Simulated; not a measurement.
# RhZr, PBEsol +U: a self-consistent calculation at fixed positions

Program: an electronic-structure code (development build), plane waves with its own PAW datasets. The cell is a known structure type with other elements put in, at an estimated volume. It was generated, and needn't be a real material.

## Input

Lengths are in Å, energies in eV and positions fractional. Keys for the starting density, mixing and convergence are left out.

```yaml
crystal:
  lattice:
    - [3.18052, 0.0, 0.0]
    - [0.0, 3.18052, 0.0]
    - [0.0, 0.0, 3.18052]
  atoms:
    - { symbol: Rh, position: [0.5, 0.5, 0.5] }
    - { symbol: Zr, position: [0.0, 0.0, 0.0] }
kpoints:
  mp_grid: { grid: [6, 6, 6], shift: [0.5, 0.5, 0.5] }
magnetization:
  spin_polarized: false
scf:
  occupations: { method: fermi_dirac, width: 0.0355 }
  lower_state_search: "off"
hamiltonian:
  pseudopotentials: { kind: paw }
  xc: pbesol
  hubbard:
    projectors: all-electron-ortho-atomic
    sites: [{ species: Rh, l: d, u: 3.71, j: 0.94 }]
basis:
  ecutwfc: 420
```

## Result

- Free energy: -10466.8711 eV per cell, -5233.4356 eV per atom (its zero depends on the PAW datasets)
- Energy extrapolated to zero smearing: -10466.8621 eV per cell
- Valence electrons: 29
- k-points at the start of the run: 10
- Spin: not polarised

Electrons near each atom are the smooth valence density's integral over a sphere (radii in Å: Rh 1.40, Zr 1.40). The spheres may overlap, only waves up to 11 Å⁻¹ are summed, and the values aren't ionic charges.

| Atom | Electrons |
|---|---|
| Rh 1 | 16.62 |
| Zr 2 | 10.27 |

Eigenvalues of the Hubbard occupation matrices (for one spin):

- Rh 1 4d: 0.81 0.81 0.87 0.87 0.87

Long-wave Fourier components of the smooth valence density, as its integral over the cell times exp(-iG·r), in electrons:

| h k l | d, Å | Re | Im |
|---|---|---|---|
| 0 0 1 | 3.180 | -4.98 | 0.00 |
| 0 1 0 | 3.180 | -4.98 | 0.00 |
| 1 0 0 | 3.180 | -4.98 | 0.00 |
| 0 1 1 | 2.249 | 11.8 | 0.00 |
| 0 1 -1 | 2.249 | 11.8 | 0.00 |
| 1 0 1 | 2.249 | 11.8 | 0.00 |
| 1 0 -1 | 2.249 | 11.8 | 0.00 |
| 1 1 0 | 2.249 | 11.8 | 0.00 |
| 1 -1 0 | 2.249 | 11.8 | 0.00 |
| 1 1 1 | 1.836 | -3.07 | 0.00 |
| 1 1 -1 | 1.836 | -3.07 | 0.00 |
| 1 -1 1 | 1.836 | -3.07 | 0.00 |
| 1 -1 -1 | 1.836 | -3.07 | 0.00 |
| 0 0 2 | 1.590 | 6.04 | 0.00 |

This state isn't known to be the ground state.
